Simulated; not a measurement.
# Au2C2Tl4, PBE: a self-consistent calculation at fixed positions

Program: an electronic-structure code (development build), plane waves with its own PAW datasets. The cell is a known structure type with other elements put in, at an estimated volume. It was generated, and needn't be a real material.

## Input

Lengths are in Å, energies in eV and positions fractional. Keys for the starting density, mixing and convergence are left out.

```yaml
crystal:
  lattice:
    - [4.167248, 0.0, 0.0]
    - [2.083624, -5.026887, 0.0]
    - [0.0, 0.0, -7.574046]
  atoms:
    - { symbol: Au, position: [0.28306, 0.43388, 0.75] }
    - { symbol: Au, position: [0.71694, 0.56612, 0.25] }
    - { symbol: C, position: [0.56698, 0.86604, 0.75] }
    - { symbol: C, position: [0.43302, 0.13396, 0.25] }
    - { symbol: Tl, position: [0.14403, 0.71194, 0.44878] }
    - { symbol: Tl, position: [0.85597, 0.28806, 0.94878] }
    - { symbol: Tl, position: [0.85597, 0.28806, 0.55122] }
    - { symbol: Tl, position: [0.14403, 0.71194, 0.05122] }
kpoints:
  mp_grid: { grid: [5, 4, 3], shift: [0.5, 0.0, 0.5] }
magnetization:
  spin_polarized: false
scf:
  occupations: { method: gaussian, width: 0.2837 }
  lower_state_search: "off"
hamiltonian:
  pseudopotentials: { kind: paw }
  xc: pbe
basis:
  ecutwfc: 420
```

## Result

- Free energy: -72562.5339 eV per cell, -9070.3167 eV per atom (its zero depends on the PAW datasets)
- Energy extrapolated to zero smearing: -72562.4178 eV per cell
- Valence electrons: 98
- k-points at the start of the run: 22
- Spin: not polarised

Electrons near each atom are the smooth valence density's integral over a sphere (radii in Å: Au 1.40, C 1.06, Tl 1.40). The spheres may overlap, only waves up to 11 Å⁻¹ are summed, and the values aren't ionic charges.

| Atom | Electrons |
|---|---|
| Au 1 | 18.09 |
| Au 2 | 18.09 |
| C 3 | 3.02 |
| C 4 | 3.02 |
| Tl 5 | 11.46 |
| Tl 6 | 11.46 |
| Tl 7 | 11.46 |
| Tl 8 | 11.46 |

Long-wave Fourier components of the smooth valence density, as its integral over the cell times exp(-iG·r), in electrons:

| h k l | d, Å | Re | Im |
|---|---|---|---|
| 0 1 0 | 5.027 | -34.0 | 0.00 |
| 0 1 1 | 4.188 | 18.5 | 0.00 |
| 0 1 -1 | 4.188 | -18.5 | 0.00 |
| 1 0 0 | 3.850 | 10.3 | 0.00 |
| 1 1 0 | 3.850 | 10.3 | 0.00 |
| 0 0 2 | 3.787 | -6.04 | 0.00 |
| 1 0 1 | 3.432 | 15.6 | 0.00 |
| 1 0 -1 | 3.432 | -15.6 | 0.00 |
| 1 1 1 | 3.432 | -15.6 | 0.00 |
| 1 1 -1 | 3.432 | 15.6 | 0.00 |
| 0 1 2 | 3.025 | 13.4 | 0.00 |
| 0 1 -2 | 3.025 | 13.4 | 0.00 |
| 1 0 2 | 2.700 | 19.8 | 0.00 |
| 1 0 -2 | 2.700 | 19.8 | 0.00 |

This state isn't known to be the ground state.
